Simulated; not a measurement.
# BaVO3, PBEsol with spin-orbit coupling: a self-consistent calculation at fixed positions

Program: an electronic-structure code (development build), plane waves with its own PAW datasets. The cell is a known structure type with other elements put in, at an estimated volume. It was generated, and needn't be a real material.

## Input

Lengths are in Å, energies in eV and positions fractional. Keys for the starting density, mixing and convergence are left out.

```yaml
crystal:
  lattice:
    - [3.98258, 0.0, 0.0]
    - [0.011329, 3.98256, 0.0]
    - [0.011329, 0.011299, 3.98255]
  atoms:
    - { symbol: Ba, position: [0.0, 0.0, 0.0] }
    - { symbol: V, position: [0.4845, 0.4845, 0.4845], spin: 2, spin_axis: [1.0, 0.0, 0.0] }
    - { symbol: O, position: [0.5086, 0.5086, 0.0175] }
    - { symbol: O, position: [0.0175, 0.5086, 0.5086] }
    - { symbol: O, position: [0.5086, 0.0175, 0.5086] }
kpoints:
  mp_grid: { grid: [5, 5, 5], shift: [0.0, 0.0, 0.0] }
magnetization:
  noncollinear: true
  spin_orbit: true
scf:
  occupations: { method: fermi_dirac }
hamiltonian:
  pseudopotentials: { kind: paw_fr }
  xc: pbesol
basis:
  ecutwfc: 420
```

## Result

- Free energy: -10441.3767 eV per cell, -2088.2753 eV per atom (its zero depends on the PAW datasets)
- Energy extrapolated to zero smearing: -10441.3475 eV per cell
- Valence electrons: 41
- k-points at the start of the run: 65
- Spin: spinor wavefunctions
- Total spin moment of the cell: about (0.9, 0.0, 0.0) μB

Electrons near each atom are the smooth valence density's integral over a sphere (radii in Å: Ba 1.40, V 1.40, O 0.95). The spheres may overlap, only waves up to 11 Å⁻¹ are summed, and the values aren't ionic charges. The spin moments are the program's own, under a smooth weight round each atom that overlaps its neighbours', so an atom can show some of a neighbour's spin and they needn't add up to the total.

| Atom | Electrons | Spin moment (x, y, z), μB |
|---|---|---|
| Ba 1 | 7.44 | 0.00, 0.00, 0.00 |
| V 2 | 13.17 | 0.75, 0.00, 0.00 |
| O 3 | 5.67 | 0.08, 0.00, 0.00 |
| O 4 | 5.67 | 0.08, 0.00, 0.00 |
| O 5 | 5.67 | 0.08, 0.00, 0.00 |

Long-wave Fourier components of the smooth valence density, as the integral over the cell of the density times exp(-iG·r), in electrons:

| h k l | d, Å | Re | Im |
|---|---|---|---|
| 1 0 0 | 3.982 | -9.53 | -0.97 |
| 0 0 1 | 3.982 | -9.53 | -0.97 |
| 0 1 0 | 3.982 | -9.53 | -0.97 |
| 0 1 1 | 2.820 | 6.50 | 2.50 |
| 1 0 1 | 2.820 | 6.50 | 2.50 |
| 1 1 0 | 2.820 | 6.50 | 2.50 |
| 1 0 -1 | 2.812 | 6.54 | 0.00 |
| 1 -1 0 | 2.812 | 6.54 | 0.00 |
| 0 1 -1 | 2.812 | 6.54 | 0.00 |
| 1 1 1 | 2.306 | 5.98 | -4.30 |
| 1 -1 -1 | 2.297 | 5.90 | 1.44 |
| 1 1 -1 | 2.297 | 5.90 | -1.44 |
| 1 -1 1 | 2.297 | 5.90 | -1.44 |
| 2 0 0 | 1.991 | 15.2 | -0.22 |

This state isn't known to be the ground state.
